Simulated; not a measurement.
# O2Se2La2Cu2, PBE +U: a self-consistent calculation at fixed positions

Program: an electronic-structure code (development build), plane waves with its own PAW datasets. The cell is a known structure type with other elements put in, then strained and with its atoms displaced. It was generated, and needn't be a real material.

## Input

Lengths are in Å, energies in eV and positions fractional. Keys for the starting density, mixing and convergence are left out.

```yaml
crystal:
  lattice:
    - [3.947038, -0.002703, -0.001224]
    - [-0.002703, 3.955262, -0.002326]
    - [-0.002609, -0.004957, 8.455653]
  atoms:
    - { symbol: O, position: [0.27621, 0.761508, 0.995957] }
    - { symbol: O, position: [0.74996, 0.264823, 0.004092] }
    - { symbol: Se, position: [0.232587, 0.235892, 0.655033] }
    - { symbol: Se, position: [0.774454, 0.772256, 0.339379] }
    - { symbol: La, position: [0.211337, 0.236486, 0.158275] }
    - { symbol: La, position: [0.744688, 0.781556, 0.841774] }
    - { symbol: Cu, position: [0.200885, 0.759447, 0.494496] }
    - { symbol: Cu, position: [0.767401, 0.258272, 0.499812] }
kpoints:
  mp_grid: { grid: [5, 5, 2], shift: [0.0, 0.0, 0.5] }
magnetization:
  spin_polarized: true
scf:
  occupations: { method: fermi_dirac, width: 0.0172 }
hamiltonian:
  pseudopotentials: { kind: paw }
  xc: pbe
  hubbard:
    projectors: all-electron-ortho-atomic
    sites: [{ species: Cu, l: d, u_eff: 5.59 }]
basis:
  ecutwfc: 420
```

## Result

- Free energy: -37832.2425 eV per cell, -4729.0303 eV per atom (its zero depends on the PAW datasets)
- Energy extrapolated to zero smearing: -37832.2425 eV per cell
- Valence electrons: 104
- k-points at the start of the run: 25
- Spin: collinear, with every site's spin moment under 0.01 μB

Electrons near each atom are the smooth valence density's integral over a sphere (radii in Å: O 0.95, Se 1.40, La 1.40, Cu 1.40). The spheres may overlap, only waves up to 11 Å⁻¹ are summed, and the values aren't ionic charges.

| Atom | Electrons |
|---|---|
| O 1 | 5.71 |
| O 2 | 5.70 |
| Se 3 | 15.40 |
| Se 4 | 15.50 |
| La 5 | 8.33 |
| La 6 | 8.32 |
| Cu 7 | 19.11 |
| Cu 8 | 19.00 |

Long-wave Fourier components of the smooth valence density, as its integral over the cell times exp(-iG·r), in electrons:

| h k l | d, Å | Re | Im |
|---|---|---|---|
| 0 0 1 | 8.456 | -31.1 | -0.95 |
| 0 0 2 | 4.228 | 28.0 | 0.81 |
| 0 1 0 | 3.955 | 4.59 | -0.17 |
| 1 0 0 | 3.947 | 10.4 | 0.83 |
| 0 1 -1 | 3.584 | -12.6 | 0.43 |
| 0 1 1 | 3.581 | 10.8 | 0.32 |
| 1 0 -1 | 3.577 | -19.6 | 1.75 |
| 1 0 1 | 3.576 | 2.73 | -2.01 |
| 0 1 -2 | 2.890 | 26.2 | -1.61 |
| 0 1 2 | 2.887 | -29.0 | 0.28 |
| 1 0 -2 | 2.886 | 28.4 | 0.28 |
| 1 0 2 | 2.884 | -21.0 | -0.28 |
| 0 0 3 | 2.818 | -6.15 | -0.43 |
| 1 -1 0 | 2.796 | -8.13 | -2.84 |

This state isn't known to be the ground state.
